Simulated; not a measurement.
# N4Cs4, a composed functional: a self-consistent calculation at fixed positions

Program: an electronic-structure code (development build), plane waves with its own PAW datasets. The cell is strained, with displaced atoms. It was generated, and needn't be a real material.

## Input

Lengths are in Å, energies in eV and positions fractional. Keys for the starting density, mixing and convergence are left out.

```yaml
crystal:
  lattice:
    - [8.935669, 4.540024, -0.045247]
    - [0.080448, 8.919153, 0.010918]
    - [-0.025353, 0.005459, 4.468021]
  atoms:
    - { symbol: "N", position: [0.285504, 0.089008, 0.549066] }
    - { symbol: "N", position: [0.252882, 0.618415, 0.487111] }
    - { symbol: "N", position: [0.784928, 0.359398, 0.497058] }
    - { symbol: "N", position: [0.739202, 0.882936, 0.550756] }
    - { symbol: Cs, position: [0.967485, 0.004459, 0.964954] }
    - { symbol: Cs, position: [0.012867, 0.494423, 0.062077] }
    - { symbol: Cs, position: [0.526515, 0.216899, 0.940022] }
    - { symbol: Cs, position: [0.485314, 0.716151, 0.985954] }
kpoints:
  mp_grid: { grid: [2, 3, 4], shift: [0.0, 0.0, 0.5] }
magnetization:
  spin_polarized: false
scf:
  occupations: { method: fermi_dirac }
  lower_state_search: "off"
hamiltonian:
  pseudopotentials: { kind: paw }
  xc: { exchange: r2scan, correlation: pbe }
total_charge: 2
basis:
  ecutwfc: 500
```

## Result

- Free energy: -24264.9723 eV per cell, -3033.1215 eV per atom (its zero depends on the PAW datasets)
- Energy extrapolated to zero smearing: -24264.3227 eV per cell
- Valence electrons: 54
- k-points at the start of the run: 12
- Spin: not polarised

Electrons near each atom are the smooth valence density's integral over a sphere (radii in Å: N 1.02, Cs 1.40). The spheres may overlap, only waves up to 11 Å⁻¹ are summed, and the values aren't ionic charges.

| Atom | Electrons |
|---|---|
| N 1 | 4.10 |
| N 2 | 4.13 |
| N 3 | 4.13 |
| N 4 | 4.13 |
| Cs 5 | 6.65 |
| Cs 6 | 6.64 |
| Cs 7 | 6.65 |
| Cs 8 | 6.64 |

Long-wave Fourier components of the smooth valence density, as its integral over the cell times exp(-iG·r), in electrons:

| h k l | d, Å | Re | Im |
|---|---|---|---|
| 1 0 0 | 8.894 | -0.50 | 1.51 |
| 1 1 0 | 8.031 | 1.23 | 1.57 |
| 0 1 0 | 7.915 | 1.01 | -0.23 |
| 2 1 0 | 4.979 | -1.40 | 1.59 |
| 1 -1 0 | 4.897 | -4.18 | 2.95 |
| 0 0 1 | 4.468 | 3.63 | 3.71 |
| 1 2 0 | 4.459 | 3.31 | 3.60 |
| 2 0 0 | 4.447 | 4.01 | 3.66 |
| 2 2 0 | 4.015 | -0.48 | -1.78 |
| 1 0 -1 | 4.011 | 1.08 | 4.12 |
| 1 0 1 | 3.974 | -0.78 | -2.37 |
| 0 2 0 | 3.958 | 2.46 | -3.38 |
| 1 1 -1 | 3.909 | 2.77 | 0.42 |
| 0 1 1 | 3.903 | 0.75 | 5.05 |

This state isn't known to be the ground state.
